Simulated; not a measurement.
# O6OsBa, r2SCAN: a self-consistent calculation at fixed positions

Program: an electronic-structure code (development build), plane waves with its own PAW datasets. The system is an isolated atom, molecule or cluster in a periodic box.

## Input

Lengths are in Å, energies in eV and positions fractional. Keys for the starting density, mixing and convergence are left out.

```yaml
crystal:
  lattice:
    - [10.632804, 0.0, 0.0]
    - [0.0, 10.4118, 0.0]
    - [0.0, 0.0, 11.738484]
  atoms:
    - { symbol: O, position: [0.434886032, 0.654532353, 0.48062637] }
    - { symbol: Os, position: [0.546563385, 0.487697629, 0.453430544] }
    - { symbol: O, position: [0.460774584, 0.491830783, 0.306422896] }
    - { symbol: O, position: [0.389338765, 0.406700489, 0.513056091] }
    - { symbol: O, position: [0.661712918, 0.577001115, 0.398151731] }
    - { symbol: O, position: [0.586302429, 0.487416261, 0.598740716] }
    - { symbol: O, position: [0.615207675, 0.345467647, 0.424825578] }
    - { symbol: Ba, position: [0.338287082, 0.564915534, 0.693577104] }
kpoints:
  mp_grid: { grid: [1, 1, 1], shift: [0.0, 0.0, 0.0] }
magnetization:
  spin_polarized: false
scf:
  occupations: { method: fermi_dirac }
  lower_state_search: "off"
hamiltonian:
  pseudopotentials: { kind: paw }
  xc: r2scan
basis:
  ecutwfc: 500
```

## Result

- Free energy: -20761.2745 eV per cell, -2595.1593 eV per atom (its zero depends on the PAW datasets)
- Energy extrapolated to zero smearing: -20761.1010 eV per cell
- Valence electrons: 62
- k-points at the start of the run: 1
- Spin: not polarised

Electrons near each atom are the smooth valence density's integral over a sphere (radii in Å: O 0.95, Os 1.40, Ba 1.40). The spheres may overlap, only waves up to 11 Å⁻¹ are summed, and the values aren't ionic charges.

| Atom | Electrons |
|---|---|
| O 1 | 5.43 |
| Os 2 | 16.86 |
| O 3 | 5.44 |
| O 4 | 5.52 |
| O 5 | 5.77 |
| O 6 | 5.72 |
| O 7 | 5.75 |
| Ba 8 | 7.26 |

Long-wave Fourier components of the smooth valence density, as its integral over the cell times exp(-iG·r), in electrons:

| h k l | d, Å | Re | Im |
|---|---|---|---|
| 0 0 1 | 11.739 | -46.9 | -5.38 |
| 1 0 0 | 10.633 | -47.6 | 1.65 |
| 0 1 0 | 10.412 | -51.5 | 0.79 |
| 1 0 1 | 7.880 | 45.7 | 1.84 |
| 1 0 -1 | 7.880 | 28.2 | -11.4 |
| 0 1 1 | 7.789 | 35.4 | 5.12 |
| 0 1 -1 | 7.789 | 40.9 | -3.20 |
| 1 1 0 | 7.439 | 43.5 | -1.43 |
| 1 -1 0 | 7.439 | 36.0 | -2.07 |
| 1 1 1 | 6.284 | -37.4 | 0.02 |
| 1 1 -1 | 6.284 | -27.3 | 7.25 |
| 1 -1 1 | 6.284 | -36.7 | -1.86 |
| 1 -1 -1 | 6.284 | -19.7 | 12.8 |
| 0 0 2 | 5.869 | 19.5 | 11.3 |

This state isn't known to be the ground state.
